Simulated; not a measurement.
# Pb2InNaF6, PBEsol: a self-consistent calculation at fixed positions

Program: an electronic-structure code (development build), plane waves with its own PAW datasets. The cell is a known structure type with other elements put in, then strained and with its atoms displaced. It was generated, and needn't be a real material.

## Input

Lengths are in Å, energies in eV and positions fractional. Keys for the starting density, mixing and convergence are left out.

```yaml
crystal:
  lattice:
    - [0.086353, 4.204021, 4.12624]
    - [4.236708, 0.053667, 4.158927]
    - [4.28345, 4.283449, 0.006925]
  atoms:
    - { symbol: Pb, position: [0.245565, 0.252313, 0.255727] }
    - { symbol: Pb, position: [0.751733, 0.744853, 0.756793] }
    - { symbol: In, position: [0.993626, 0.007436, 0.994759] }
    - { symbol: Na, position: [0.490566, 0.486385, 0.510659] }
    - { symbol: F, position: [0.768728, 0.23861, 0.222772] }
    - { symbol: F, position: [0.212979, 0.778136, 0.235989] }
    - { symbol: F, position: [0.231205, 0.766867, 0.77129] }
    - { symbol: F, position: [0.760148, 0.237795, 0.766036] }
    - { symbol: F, position: [0.237238, 0.211885, 0.782721] }
    - { symbol: F, position: [0.763002, 0.780655, 0.221808] }
kpoints:
  mp_grid: { grid: [4, 4, 4], shift: [0.5, 0.5, 0.0] }
magnetization:
  spin_polarized: false
scf:
  occupations: { method: gaussian, width: 0.0317 }
  lower_state_search: "off"
hamiltonian:
  pseudopotentials: { kind: paw }
  xc: pbesol
basis:
  ecutwfc: 420
```

## Result

- Free energy: -35315.0379 eV per cell, -3531.5038 eV per atom (its zero depends on the PAW datasets)
- Energy extrapolated to zero smearing: -35315.0367 eV per cell
- Valence electrons: 92
- k-points at the start of the run: 32
- Spin: not polarised

Electrons near each atom are the smooth valence density's integral over a sphere (radii in Å: Pb 1.40, In 1.40, Na 1.40, F 0.96). The spheres may overlap, only waves up to 11 Å⁻¹ are summed, and the values aren't ionic charges.

| Atom | Electrons |
|---|---|
| Pb 1 | 11.78 |
| Pb 2 | 11.78 |
| In 3 | 12.89 |
| Na 4 | 8.50 |
| F 5 | 6.74 |
| F 6 | 6.73 |
| F 7 | 6.73 |
| F 8 | 6.73 |
| F 9 | 6.78 |
| F 10 | 6.75 |

Long-wave Fourier components of the smooth valence density, as its integral over the cell times exp(-iG·r), in electrons:

| h k l | d, Å | Re | Im |
|---|---|---|---|
| 1 1 1 | 4.894 | 6.81 | -0.28 |
| 0 0 1 | 4.883 | 8.03 | 0.84 |
| 0 1 0 | 4.813 | 7.34 | -1.17 |
| 1 0 0 | 4.763 | 7.11 | 0.11 |
| 1 0 1 | 4.215 | 10.2 | 0.33 |
| 0 1 1 | 4.215 | 10.2 | -0.01 |
| 1 1 0 | 4.139 | 10.4 | 0.63 |
| 1 1 2 | 3.029 | 18.8 | -0.91 |
| 1 2 1 | 2.968 | 18.6 | 0.33 |
| 0 1 -1 | 2.963 | 18.9 | 0.82 |
| 2 1 1 | 2.944 | 18.3 | -0.04 |
| 1 0 -1 | 2.939 | 18.4 | 2.62 |
| 1 -1 0 | 2.935 | 18.3 | -1.38 |
| 1 2 2 | 2.565 | -1.31 | -0.52 |

This state isn't known to be the ground state.
